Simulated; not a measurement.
# O4F8, a composed functional: a self-consistent calculation at fixed positions

Program: an electronic-structure code (development build), plane waves with its own PAW datasets. The cell is a known structure type with other elements put in, at an estimated volume, with no exact symmetry. It was generated, and needn't be a real material.

## Input

Lengths are in Å, energies in eV and positions fractional. Keys for the starting density, mixing and convergence are left out.

```yaml
crystal:
  lattice:
    - [-0.06567232, 5.51018122, 0.11958971]
    - [5.31976026, -0.06567232, -0.01234021]
    - [2.63602183, 2.63524547, -3.73438487]
  atoms:
    - { symbol: O, position: [0.350796, 0.110045, 0.794414] }
    - { symbol: O, position: [0.102079, 0.365786, 0.274243] }
    - { symbol: O, position: [0.653226, 0.887407, 0.209446] }
    - { symbol: O, position: [0.899393, 0.658516, 0.697267] }
    - { symbol: F, position: [0.601259, 0.207029, 0.609977] }
    - { symbol: F, position: [0.225874, 0.282509, 0.120731] }
    - { symbol: F, position: [0.296926, 0.206738, 0.582116] }
    - { symbol: F, position: [0.207029, 0.578253, 0.085045] }
    - { symbol: F, position: [0.3797, 0.809739, 0.387302] }
    - { symbol: F, position: [0.820954, 0.353298, 0.890126] }
    - { symbol: F, position: [0.709932, 0.795154, 0.413847] }
    - { symbol: F, position: [0.798625, 0.703872, 0.880122] }
kpoints:
  mp_grid: { grid: [4, 4, 5], shift: [0.5, 0.0, 0.0] }
magnetization:
  spin_polarized: false
scf:
  occupations: { method: fermi_dirac }
  lower_state_search: "off"
hamiltonian:
  pseudopotentials: { kind: paw }
  xc: { exchange: { rpw86: 0.22, slater: 0.78 }, correlation: pbesol }
basis:
  ecutwfc: 420
```

## Result

- Free energy: -8499.0801 eV per cell, -708.2567 eV per atom (its zero depends on the PAW datasets)
- Energy extrapolated to zero smearing: -8499.0801 eV per cell
- Valence electrons: 80
- k-points at the start of the run: 40
- Spin: not polarised

Electrons near each atom are the smooth valence density's integral over a sphere (radii in Å: O 0.95, F 0.96). The spheres may overlap, only waves up to 11 Å⁻¹ are summed, and the values aren't ionic charges.

| Atom | Electrons |
|---|---|
| O 1 | 7.22 |
| O 2 | 8.92 |
| O 3 | 6.90 |
| O 4 | 7.48 |
| F 5 | 7.40 |
| F 6 | 7.81 |
| F 7 | 7.32 |
| F 8 | 8.41 |
| F 9 | 7.05 |
| F 10 | 6.90 |
| F 11 | 7.36 |
| F 12 | 7.90 |

Long-wave Fourier components of the smooth valence density, as its integral over the cell times exp(-iG·r), in electrons:

| h k l | d, Å | Re | Im |
|---|---|---|---|
| 1 0 0 | 4.550 | -3.29 | -1.11 |
| 1 0 1 | 4.361 | 0.16 | -0.20 |
| 0 1 1 | 4.360 | -3.52 | -1.67 |
| 0 1 0 | 4.344 | -3.13 | -1.94 |
| 1 -1 0 | 3.872 | 1.11 | 0.53 |
| 0 0 1 | 3.785 | -0.76 | 0.29 |
| 1 1 1 | 3.780 | 0.37 | 1.96 |
| 1 -1 -1 | 2.754 | -27.4 | 4.22 |
| 2 0 1 | 2.752 | -25.2 | 2.60 |
| 1 1 0 | 2.713 | -27.4 | 1.56 |
| 1 -1 1 | 2.662 | 24.7 | 1.92 |
| 0 2 1 | 2.659 | 27.7 | -3.70 |
| 1 1 2 | 2.638 | 28.1 | 3.68 |
| 2 -1 0 | 2.377 | 7.03 | 0.67 |

This state isn't known to be the ground state.
